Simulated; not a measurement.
# Mg8Au4, PBE: a self-consistent calculation at fixed positions

Program: an electronic-structure code (development build), plane waves with its own PAW datasets. The cell is strained, with displaced atoms. It was generated, and needn't be a real material.

## Input

Lengths are in Å, energies in eV and positions fractional. Keys for the starting density, mixing and convergence are left out.

```yaml
crystal:
  lattice:
    - [6.075352, -0.060235, 0.096047]
    - [-0.044531, 4.644615, -0.032871]
    - [0.129697, -0.060041, 8.293634]
  atoms:
    - { symbol: Mg, position: [0.785125, 0.234893, 0.048135] }
    - { symbol: Mg, position: [0.645265, 0.751998, 0.567474] }
    - { symbol: Mg, position: [0.303207, 0.211307, 0.394125] }
    - { symbol: Mg, position: [0.218316, 0.746814, 0.908642] }
    - { symbol: Au, position: [0.286624, 0.245624, 0.096292] }
    - { symbol: Au, position: [0.256733, 0.719883, 0.586641] }
    - { symbol: Au, position: [0.722744, 0.273586, 0.39349] }
    - { symbol: Au, position: [0.788337, 0.745292, 0.907625] }
    - { symbol: Mg, position: [0.439686, 0.221196, 0.739116] }
    - { symbol: Mg, position: [0.982616, 0.744805, 0.216216] }
    - { symbol: Mg, position: [0.01339, 0.241006, 0.695809] }
    - { symbol: Mg, position: [0.512446, 0.687479, 0.26803] }
kpoints:
  mp_grid: { grid: [3, 4, 2], shift: [0.5, 0.0, 0.5] }
magnetization:
  spin_polarized: false
scf:
  occupations: { method: fermi_dirac }
  lower_state_search: "off"
hamiltonian:
  pseudopotentials: { kind: paw }
  xc: pbe
basis:
  ecutwfc: 420
```

## Result

- Free energy: -67991.4541 eV per cell, -5665.9545 eV per atom (its zero depends on the PAW datasets)
- Energy extrapolated to zero smearing: -67991.3859 eV per cell
- Valence electrons: 156
- k-points at the start of the run: 12
- Spin: not polarised

Electrons near each atom are the smooth valence density's integral over a sphere (radii in Å: Mg 1.40, Au 1.40). The spheres may overlap, only waves up to 11 Å⁻¹ are summed, and the values aren't ionic charges.

| Atom | Electrons |
|---|---|
| Mg 1 | 9.08 |
| Mg 2 | 9.25 |
| Mg 3 | 9.25 |
| Mg 4 | 9.09 |
| Au 5 | 17.89 |
| Au 6 | 17.99 |
| Au 7 | 17.93 |
| Au 8 | 17.90 |
| Mg 9 | 8.98 |
| Mg 10 | 8.90 |
| Mg 11 | 8.93 |
| Mg 12 | 9.10 |

Long-wave Fourier components of the smooth valence density, as its integral over the cell times exp(-iG·r), in electrons:

| h k l | d, Å | Re | Im |
|---|---|---|---|
| 0 0 1 | 8.290 | -1.62 | -2.12 |
| 1 0 0 | 6.072 | -7.51 | -4.07 |
| 1 0 1 | 4.973 | 18.9 | 8.85 |
| 1 0 -1 | 4.827 | 8.11 | -2.48 |
| 0 1 0 | 4.644 | -3.98 | -0.31 |
| 0 0 2 | 4.145 | 8.93 | -2.12 |
| 0 1 -1 | 4.075 | 19.8 | -1.93 |
| 0 1 1 | 4.028 | -13.6 | 4.44 |
| 1 -1 0 | 3.723 | 4.47 | -7.52 |
| 1 1 0 | 3.655 | -1.29 | 3.80 |
| 1 0 2 | 3.474 | -26.9 | 1.69 |
| 1 -1 1 | 3.436 | 9.95 | -13.3 |
| 1 0 -2 | 3.375 | 24.8 | 7.79 |
| 1 -1 -1 | 3.359 | 24.3 | -5.09 |

This state isn't known to be the ground state.
